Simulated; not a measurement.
# Ba4Br8, PBEsol with spin-orbit coupling: a self-consistent calculation at fixed positions

Program: an electronic-structure code (development build), plane waves with its own PAW datasets. The cell is strained, with displaced atoms. It was generated, and needn't be a real material.

## Input

Lengths are in Å, energies in eV and positions fractional. Keys for the starting density, mixing and convergence are left out.

```yaml
crystal:
  lattice:
    - [8.073098, -0.067368, -0.069964]
    - [-0.040376, 4.878727, 0.025269]
    - [-0.083921, 0.050572, 9.741325]
  atoms:
    - { symbol: Ba, position: [0.248933, 0.278812, 0.115061] }
    - { symbol: Ba, position: [0.249331, 0.749154, 0.619876] }
    - { symbol: Ba, position: [0.772364, 0.267541, 0.380674] }
    - { symbol: Ba, position: [0.741138, 0.76295, 0.91128] }
    - { symbol: Br, position: [0.111871, 0.260166, 0.403376] }
    - { symbol: Br, position: [0.389861, 0.749324, 0.934976] }
    - { symbol: Br, position: [0.649181, 0.259606, 0.059905] }
    - { symbol: Br, position: [0.847082, 0.751438, 0.554852] }
    - { symbol: Br, position: [0.01241, 0.270946, 0.823796] }
    - { symbol: Br, position: [0.480834, 0.715187, 0.321323] }
    - { symbol: Br, position: [0.517672, 0.244578, 0.676739] }
    - { symbol: Br, position: [0.967872, 0.773665, 0.181] }
kpoints:
  mp_grid: { grid: [3, 4, 2], shift: [0.0, 0.5, 0.5] }
magnetization:
  noncollinear: true
  spin_orbit: true
scf:
  occupations: { method: cold, width: 0.0288 }
hamiltonian:
  pseudopotentials: { kind: paw_fr }
  xc: pbesol
basis:
  ecutwfc: 420
```

## Result

- Free energy: -45389.3568 eV per cell, -3782.4464 eV per atom (its zero depends on the PAW datasets)
- Energy extrapolated to zero smearing: -45389.3568 eV per cell
- Valence electrons: 96
- k-points at the start of the run: 12
- Spin: spinor wavefunctions, with every site's spin moment under 0.01 μB

Electrons near each atom are the smooth valence density's integral over a sphere (radii in Å: Ba 1.40, Br 1.40). The spheres may overlap, only waves up to 11 Å⁻¹ are summed, and the values aren't ionic charges.

| Atom | Electrons |
|---|---|
| Ba 1 | 7.34 |
| Ba 2 | 7.30 |
| Ba 3 | 7.42 |
| Ba 4 | 7.41 |
| Br 5 | 6.21 |
| Br 6 | 6.19 |
| Br 7 | 6.20 |
| Br 8 | 6.15 |
| Br 9 | 6.07 |
| Br 10 | 6.07 |
| Br 11 | 6.07 |
| Br 12 | 6.11 |

Long-wave Fourier components of the smooth valence density, as its integral over the cell times exp(-iG·r), in electrons:

| h k l | d, Å | Re | Im |
|---|---|---|---|
| 0 0 1 | 9.740 | 1.67 | -2.58 |
| 1 0 0 | 8.071 | 0.54 | 2.86 |
| 1 0 -1 | 6.268 | -6.05 | 3.40 |
| 1 0 1 | 6.163 | -4.14 | -2.21 |
| 0 1 0 | 4.878 | -2.83 | -0.02 |
| 0 0 2 | 4.870 | 4.75 | 1.42 |
| 0 1 1 | 4.379 | -5.03 | 1.50 |
| 0 1 -1 | 4.344 | 5.83 | -1.50 |
| 1 -1 0 | 4.206 | 1.09 | 3.93 |
| 1 0 -2 | 4.202 | 8.31 | 2.39 |
| 1 1 0 | 4.145 | 0.45 | -1.49 |
| 1 0 2 | 4.138 | -10.6 | 5.56 |
| 2 0 0 | 4.036 | -5.06 | 1.85 |
| 1 -1 -1 | 3.886 | 4.03 | 4.56 |

This state isn't known to be the ground state.
